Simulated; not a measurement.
# AuRh2, a composed functional: a self-consistent calculation at fixed positions

Program: an electronic-structure code (development build), plane waves with its own PAW datasets. The cell is a known structure type with other elements put in, at an estimated volume. It was generated, and needn't be a real material.

## Input

Lengths are in Å, energies in eV and positions fractional. Keys for the starting density, mixing and convergence are left out.

```yaml
crystal:
  lattice:
    - [2.95145502, 1.80930054, 0.0]
    - [2.95145502, -1.80930054, 0.0]
    - [-0.00290636, 0.0, -4.16217107]
  atoms:
    - { symbol: Au, position: [0.0, 0.0, 0.0] }
    - { symbol: Rh, position: [0.6884, 0.6884, 0.7122] }
    - { symbol: Rh, position: [0.3116, 0.3116, 0.2878] }
kpoints:
  mp_grid: { grid: [6, 6, 4], shift: [0.5, 0.5, 0.5] }
magnetization:
  spin_polarized: false
scf:
  occupations: { method: fermi_dirac, width: 0.0982 }
  lower_state_search: "off"
hamiltonian:
  pseudopotentials: { kind: paw }
  xc: { exchange: { rpw86: 0.61, b88: 0.39 }, correlation: lda }
basis:
  ecutwfc: 420
```

## Result

- Free energy: -26273.8029 eV per cell, -8757.9343 eV per atom (its zero depends on the PAW datasets)
- Energy extrapolated to zero smearing: -26273.7409 eV per cell
- Valence electrons: 53
- k-points at the start of the run: 42
- Spin: not polarised

Electrons near each atom are the smooth valence density's integral over a sphere (radii in Å: Au 1.40, Rh 1.40). The spheres may overlap, only waves up to 11 Å⁻¹ are summed, and the values aren't ionic charges.

| Atom | Electrons |
|---|---|
| Au 1 | 18.91 |
| Rh 2 | 16.82 |
| Rh 3 | 16.82 |

Long-wave Fourier components of the smooth valence density, as its integral over the cell times exp(-iG·r), in electrons:

| h k l | d, Å | Re | Im |
|---|---|---|---|
| 0 0 1 | 4.162 | 8.30 | 0.00 |
| 1 0 0 | 3.085 | 3.67 | 0.00 |
| 0 1 0 | 3.085 | 3.67 | 0.00 |
| 1 1 0 | 2.951 | -3.69 | 0.00 |
| 0 1 -1 | 2.479 | 27.2 | 0.00 |
| 1 0 -1 | 2.479 | 27.2 | 0.00 |
| 0 1 1 | 2.478 | -4.96 | 0.00 |
| 1 0 1 | 2.478 | -4.96 | 0.00 |
| 1 1 -1 | 2.408 | 0.42 | 0.00 |
| 1 1 1 | 2.407 | 24.0 | 0.00 |
| 0 0 2 | 2.081 | -5.25 | 0.00 |
| 1 -1 0 | 1.809 | 17.3 | 0.00 |
| 1 2 0 | 1.729 | 14.9 | 0.00 |
| 2 1 0 | 1.729 | 14.9 | 0.00 |

This state isn't known to be the ground state.
